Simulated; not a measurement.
# KEuS2, r2SCAN: a self-consistent calculation at fixed positions

Program: an electronic-structure code (development build), plane waves with its own PAW datasets. The cell is a known structure type with other elements put in, at an estimated volume. It was generated, and needn't be a real material.

## Input

Lengths are in Å, energies in eV and positions fractional. Keys for the starting density, mixing and convergence are left out.

```yaml
crystal:
  lattice:
    - [4.10520162, 0.0, 0.0]
    - [-2.05260081, 3.55521063, 0.0]
    - [-2.05260081, 1.18507054, 7.46617828]
  atoms:
    - { symbol: K, position: [0.0, 0.0, 0.0] }
    - { symbol: Eu, position: [0.5, 0.5, 0.5] }
    - { symbol: S, position: [0.2343, 0.7657, 0.7029] }
    - { symbol: S, position: [0.7657, 0.2343, 0.2971] }
kpoints:
  mp_grid: { grid: [5, 5, 3], shift: [0.0, 0.0, 0.5] }
magnetization:
  spin_polarized: false
scf:
  occupations: { method: fermi_dirac }
  lower_state_search: standard
hamiltonian:
  pseudopotentials: { kind: paw }
  xc: r2scan
basis:
  ecutwfc: 500
```

## Result

- Free energy: -12135.2708 eV per cell, -3033.8177 eV per atom (its zero depends on the PAW datasets)
- Energy extrapolated to zero smearing: -12135.2678 eV per cell
- Valence electrons: 38
- k-points at the start of the run: 24
- Spin: not polarised

Electrons near each atom are the smooth valence density's integral over a sphere (radii in Å: K 1.40, Eu 1.40, S 1.32). The spheres may overlap, only waves up to 11 Å⁻¹ are summed, and the values aren't ionic charges.

| Atom | Electrons |
|---|---|
| K 1 | 7.84 |
| Eu 2 | 14.63 |
| S 3 | 5.38 |
| S 4 | 5.38 |

Long-wave Fourier components of the smooth valence density, as its integral over the cell times exp(-iG·r), in electrons:

| h k l | d, Å | Re | Im |
|---|---|---|---|
| 0 0 1 | 7.466 | -10.3 | 0.00 |
| 0 0 2 | 3.733 | 11.1 | 0.00 |
| 0 1 0 | 3.511 | -4.38 | 0.00 |
| 1 0 0 | 3.511 | -4.38 | 0.00 |
| 1 -1 -1 | 3.511 | -4.38 | 0.00 |
| 0 1 1 | 3.389 | 9.74 | 0.00 |
| 1 0 -1 | 3.389 | 9.74 | 0.00 |
| 1 -1 0 | 3.389 | 9.74 | 0.00 |
| 0 1 -1 | 3.001 | 19.6 | 0.00 |
| 1 0 1 | 3.001 | 19.6 | 0.00 |
| 1 -1 -2 | 3.001 | 19.6 | 0.00 |
| 0 1 2 | 2.785 | -2.00 | 0.00 |
| 1 0 -2 | 2.785 | -2.00 | 0.00 |
| 1 -1 1 | 2.785 | -2.00 | 0.00 |

This state isn't known to be the ground state.
